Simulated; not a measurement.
# Cl12Ir4, PBE: a self-consistent calculation at fixed positions

Program: an electronic-structure code (development build), plane waves with its own PAW datasets. The cell is a slab in vacuum. It was generated, and needn't be a real material.

## Input

Lengths are in Å, energies in eV and positions fractional. Keys for the starting density, mixing and convergence are left out.

```yaml
crystal:
  lattice:
    - [13.495715, 0.0, 0.0]
    - [-0.076825, 6.057079, 0.0]
    - [0.0, 0.0, 18.25686149]
  atoms:
    - { symbol: Cl, position: [0.043245, 0.218527, 0.41150599] }
    - { symbol: Cl, position: [0.923143, 0.583046, 0.51859309] }
    - { symbol: Cl, position: [0.389263, 0.940976, 0.41144671] }
    - { symbol: Cl, position: [0.248936, 0.230268, 0.53238531] }
    - { symbol: Cl, position: [0.693922, 0.427193, 0.58861797] }
    - { symbol: Cl, position: [0.8152, 0.08109, 0.47978058] }
    - { symbol: Cl, position: [0.338926, 0.723183, 0.59123804] }
    - { symbol: Cl, position: [0.47851, 0.421076, 0.45965345] }
    - { symbol: Ir, position: [0.981405, 0.904631, 0.45971273] }
    - { symbol: Ir, position: [0.187657, 0.881859, 0.58183572] }
    - { symbol: Ir, position: [0.750887, 0.734306, 0.53106551] }
    - { symbol: Ir, position: [0.54629, 0.737922, 0.41033912] }
    - { symbol: Cl, position: [0.02163, 0.039369, 0.58693437] }
    - { symbol: Cl, position: [0.151213, 0.746418, 0.47980416] }
    - { symbol: Cl, position: [0.707286, 0.603501, 0.40876197] }
    - { symbol: Cl, position: [0.585174, 0.886141, 0.52654558] }
kpoints:
  mp_grid: { grid: [2, 3, 1], shift: [0.0, 0.5, 0.0] }
magnetization:
  spin_polarized: false
scf:
  occupations: { method: fermi_dirac }
hamiltonian:
  pseudopotentials: { kind: paw }
  xc: pbe
basis:
  ecutwfc: 420
efield:
  axis: 3
  dipole_correction: true
  amplitude: 0.293
```

## Result

- Free energy: -60693.9413 eV per cell, -3793.3713 eV per atom (its zero depends on the PAW datasets)
- Energy extrapolated to zero smearing: -60693.6999 eV per cell
- Valence electrons: 152
- k-points at the start of the run: 4
- Spin: not polarised

Electrons near each atom are the smooth valence density's integral over a sphere (radii in Å: Cl 1.28, Ir 1.40). The spheres may overlap, only waves up to 11 Å⁻¹ are summed, and the values aren't ionic charges.

| Atom | Electrons |
|---|---|
| Cl 1 | 6.24 |
| Cl 2 | 6.21 |
| Cl 3 | 6.10 |
| Cl 4 | 6.07 |
| Cl 5 | 6.21 |
| Cl 6 | 6.16 |
| Cl 7 | 6.18 |
| Cl 8 | 6.14 |
| Ir 9 | 15.78 |
| Ir 10 | 15.97 |
| Ir 11 | 15.77 |
| Ir 12 | 15.75 |
| Cl 13 | 6.14 |
| Cl 14 | 6.40 |
| Cl 15 | 6.22 |
| Cl 16 | 6.17 |

Long-wave Fourier components of the smooth valence density, as its integral over the cell times exp(-iG·r), in electrons:

| h k l | d, Å | Re | Im |
|---|---|---|---|
| 0 0 1 | 18.257 | -137 | -2.00 |
| 1 0 0 | 13.495 | 7.32 | 7.48 |
| 1 0 1 | 10.852 | -0.73 | 0.05 |
| 1 0 -1 | 10.852 | -16.3 | -16.6 |
| 0 0 2 | 9.128 | 97.1 | 2.87 |
| 1 0 2 | 7.561 | -0.89 | -2.55 |
| 1 0 -2 | 7.561 | 23.6 | 23.1 |
| 2 0 0 | 6.747 | 1.21 | -15.3 |
| 2 0 1 | 6.329 | 1.43 | -7.80 |
| 2 0 -1 | 6.329 | -2.48 | 33.1 |
| 0 0 3 | 6.086 | -48.4 | -2.21 |
| 0 1 0 | 6.057 | 21.4 | 49.5 |
| 0 1 1 | 5.749 | -18.6 | -42.7 |
| 0 1 -1 | 5.749 | -20.4 | -46.5 |

This state isn't known to be the ground state.
